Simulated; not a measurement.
# Ag2Hg2F2S6, PBE: a self-consistent calculation at fixed positions

Program: an electronic-structure code (development build), plane waves with its own PAW datasets. The cell is a known structure type with other elements put in, then strained and with its atoms displaced. It was generated, and needn't be a real material.

## Input

Lengths are in Å, energies in eV and positions fractional. Keys for the starting density, mixing and convergence are left out.

```yaml
crystal:
  lattice:
    - [-7.574673, -0.117796, -0.23583]
    - [-1.377664, -5.776717, 2.915005]
    - [-1.205739, 5.691144, 2.835153]
  atoms:
    - { symbol: Ag, position: [0.741375, 0.978883, 0.024732] }
    - { symbol: Ag, position: [0.249122, 0.023063, 0.981751] }
    - { symbol: Hg, position: [0.207747, 0.703269, 0.327347] }
    - { symbol: Hg, position: [0.705467, 0.361384, 0.72004] }
    - { symbol: F, position: [0.713589, 0.674713, 0.373965] }
    - { symbol: F, position: [0.217989, 0.367109, 0.658438] }
    - { symbol: S, position: [0.57205, 0.421888, 0.437115] }
    - { symbol: S, position: [0.082015, 0.446015, 0.41251] }
    - { symbol: S, position: [0.000135, 0.190664, 0.760696] }
    - { symbol: S, position: [0.524684, 0.755506, 0.188592] }
    - { symbol: S, position: [0.562804, 0.029924, 0.769363] }
    - { symbol: S, position: [0.058493, 0.770659, 0.02885] }
kpoints:
  mp_grid: { grid: [3, 4, 4], shift: [0.0, 0.5, 0.0] }
magnetization:
  spin_polarized: false
scf:
  occupations: { method: fermi_dirac }
  lower_state_search: "off"
hamiltonian:
  pseudopotentials: { kind: paw }
  xc: pbe
basis:
  ecutwfc: 420
```

## Result

- Free energy: -49827.9254 eV per cell, -4152.3271 eV per atom (its zero depends on the PAW datasets)
- Energy extrapolated to zero smearing: -49827.7564 eV per cell
- Valence electrons: 128
- k-points at the start of the run: 24
- Spin: not polarised

Electrons near each atom are the smooth valence density's integral over a sphere (radii in Å: Ag 1.40, Hg 1.40, F 0.96, S 1.32). The spheres may overlap, only waves up to 11 Å⁻¹ are summed, and the values aren't ionic charges.

| Atom | Electrons |
|---|---|
| Ag 1 | 18.00 |
| Ag 2 | 17.94 |
| Hg 3 | 18.60 |
| Hg 4 | 18.66 |
| F 5 | 6.53 |
| F 6 | 6.52 |
| S 7 | 5.08 |
| S 8 | 5.07 |
| S 9 | 5.08 |
| S 10 | 5.06 |
| S 11 | 5.08 |
| S 12 | 5.09 |

Long-wave Fourier components of the smooth valence density, as its integral over the cell times exp(-iG·r), in electrons:

| h k l | d, Å | Re | Im |
|---|---|---|---|
| 1 0 0 | 7.005 | -1.28 | 0.48 |
| 0 1 -1 | 5.731 | 5.45 | 1.23 |
| 0 1 0 | 5.228 | 8.01 | 4.19 |
| 0 0 1 | 5.162 | 12.3 | 1.73 |
| 1 1 0 | 5.146 | 13.0 | -0.15 |
| 1 0 1 | 5.013 | -16.4 | -0.51 |
| 1 1 -1 | 4.484 | -18.1 | -1.05 |
| 1 -1 1 | 4.389 | 15.9 | 1.11 |
| 1 0 -1 | 3.627 | 14.8 | 4.92 |
| 1 -1 0 | 3.623 | -12.4 | -4.47 |
| 2 1 0 | 3.542 | -7.44 | 7.65 |
| 2 0 0 | 3.502 | -47.5 | -31.3 |
| 2 0 1 | 3.475 | -12.8 | 7.16 |
| 0 2 -1 | 3.219 | 47.3 | -13.0 |

This state isn't known to be the ground state.
